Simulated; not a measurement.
# F6Rb2V, r2SCAN: a self-consistent calculation at fixed positions

Program: an electronic-structure code (development build), plane waves with its own PAW datasets. The cell is a known structure type with other elements put in, at an estimated volume. It was generated, and needn't be a real material.

## Input

Lengths are in Å, energies in eV and positions fractional. Keys for the starting density, mixing and convergence are left out.

```yaml
crystal:
  lattice:
    - [6.11028782, 0.0, 0.0]
    - [-3.05514441, 5.2916684, 0.0]
    - [0.0, 0.0, 4.78110214]
  atoms:
    - { symbol: F, position: [0.167, 0.833, 0.206] }
    - { symbol: F, position: [0.167, 0.334, 0.206] }
    - { symbol: F, position: [0.666, 0.833, 0.206] }
    - { symbol: F, position: [0.833, 0.167, 0.794] }
    - { symbol: F, position: [0.334, 0.167, 0.794] }
    - { symbol: F, position: [0.833, 0.666, 0.794] }
    - { symbol: Rb, position: [0.3333, 0.6667, 0.691] }
    - { symbol: Rb, position: [0.6667, 0.3333, 0.309] }
    - { symbol: V, position: [0.0, 0.0, 0.0] }
kpoints:
  mp_grid: { grid: [4, 4, 4], shift: [0.0, 0.0, 0.0] }
magnetization:
  spin_polarized: false
scf:
  occupations: { method: fermi_dirac }
  lower_state_search: "off"
hamiltonian:
  pseudopotentials: { kind: paw }
  xc: r2scan
basis:
  ecutwfc: 500
```

## Result

- Free energy: -14340.9960 eV per cell, -1593.4440 eV per atom (its zero depends on the PAW datasets)
- Energy extrapolated to zero smearing: -14340.8683 eV per cell
- Valence electrons: 73
- k-points at the start of the run: 24
- Spin: not polarised

Electrons near each atom are the smooth valence density's integral over a sphere (radii in Å: F 0.96, Rb 1.40, V 1.40). The spheres may overlap, only waves up to 11 Å⁻¹ are summed, and the values aren't ionic charges.

| Atom | Electrons |
|---|---|
| F 1 | 6.67 |
| F 2 | 6.67 |
| F 3 | 6.67 |
| F 4 | 6.67 |
| F 5 | 6.67 |
| F 6 | 6.67 |
| Rb 7 | 7.45 |
| Rb 8 | 7.45 |
| V 9 | 12.13 |

Long-wave Fourier components of the smooth valence density, as the integral over the cell of the density times exp(-iG·r), in electrons:

| h k l | d, Å | Re | Im |
|---|---|---|---|
| 1 0 0 | 5.292 | 10.3 | 0.00 |
| 0 1 0 | 5.292 | 10.3 | 0.00 |
| 1 -1 0 | 5.292 | 10.3 | 0.00 |
| 0 0 1 | 4.781 | 16.2 | 0.00 |
| 1 0 1 | 3.548 | 10.5 | 0.00 |
| 1 0 -1 | 3.548 | 14.1 | 0.00 |
| 0 1 1 | 3.548 | 14.1 | 0.00 |
| 0 1 -1 | 3.548 | 10.5 | 0.00 |
| 1 -1 1 | 3.548 | 14.1 | 0.00 |
| 1 -1 -1 | 3.548 | 10.5 | 0.00 |
| 1 1 0 | 3.055 | 5.53 | 0.00 |
| 2 -1 0 | 3.055 | 5.53 | 0.00 |
| 1 -2 0 | 3.055 | 5.53 | 0.00 |
| 2 0 0 | 2.646 | -11.5 | 0.00 |

This state isn't known to be the ground state.
